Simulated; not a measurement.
# NAuCa3, r2SCAN: a self-consistent calculation at fixed positions

Program: an electronic-structure code (development build), plane waves with its own PAW datasets. The cell is a slab in vacuum. It was generated, and needn't be a real material.

## Input

Lengths are in Å, energies in eV and positions fractional. Keys for the starting density, mixing and convergence are left out.

```yaml
crystal:
  lattice:
    - [4.99346, 0.0, 0.0]
    - [-0.13024, -4.887994, 0.0]
    - [0.0, 0.0, 19.57788619]
  atoms:
    - { symbol: "N", position: [0.507873, 0.519087, 0.56465933] }
    - { symbol: Au, position: [0.019571, 0.013267, 0.43630372] }
    - { symbol: Ca, position: [0.026337, 0.510671, 0.56583668] }
    - { symbol: Ca, position: [0.506798, 0.506598, 0.43416332] }
    - { symbol: Ca, position: [0.506787, 0.01318, 0.56149781] }
kpoints:
  mp_grid: { grid: [4, 4, 1], shift: [0.5, 0.0, 0.0] }
magnetization:
  spin_polarized: false
scf:
  occupations: { method: fermi_dirac, width: 0.0258 }
  lower_state_search: "off"
hamiltonian:
  pseudopotentials: { kind: paw }
  xc: r2scan
efield:
  axis: 3
  dipole_correction: true
basis:
  ecutwfc: 500
```

## Result

- Free energy: -19014.8818 eV per cell, -3802.9764 eV per atom (its zero depends on the PAW datasets)
- Energy extrapolated to zero smearing: -19014.8771 eV per cell
- Valence electrons: 54
- k-points at the start of the run: 8
- Spin: not polarised

Electrons near each atom are the smooth valence density's integral over a sphere (radii in Å: N 1.02, Au 1.40, Ca 1.40). The spheres may overlap, only waves up to 11 Å⁻¹ are summed, and the values aren't ionic charges.

| Atom | Electrons |
|---|---|
| N 1 | 4.67 |
| Au 2 | 17.72 |
| Ca 3 | 8.41 |
| Ca 4 | 8.31 |
| Ca 5 | 8.45 |

Long-wave Fourier components of the smooth valence density, as the integral over the cell of the density times exp(-iG·r), in electrons:

| h k l | d, Å | Re | Im |
|---|---|---|---|
| 0 0 1 | 19.578 | -48.9 | -1.66 |
| 0 0 2 | 9.789 | 35.3 | 2.97 |
| 0 0 3 | 6.526 | -16.9 | -3.63 |
| 1 0 0 | 4.992 | 3.36 | -2.34 |
| 0 0 4 | 4.894 | -1.58 | 3.51 |
| 0 1 0 | 4.888 | 3.69 | -0.57 |
| 1 0 1 | 4.837 | -3.37 | -2.79 |
| 1 0 -1 | 4.837 | -2.67 | 7.03 |
| 0 1 1 | 4.742 | -4.05 | -4.74 |
| 0 1 -1 | 4.742 | -2.87 | 5.79 |
| 1 0 2 | 4.447 | 2.74 | 7.23 |
| 1 0 -2 | 4.447 | 1.49 | -10.3 |
| 0 1 2 | 4.373 | 3.88 | 8.87 |
| 0 1 -2 | 4.373 | 1.81 | -9.68 |

This state isn't known to be the ground state.
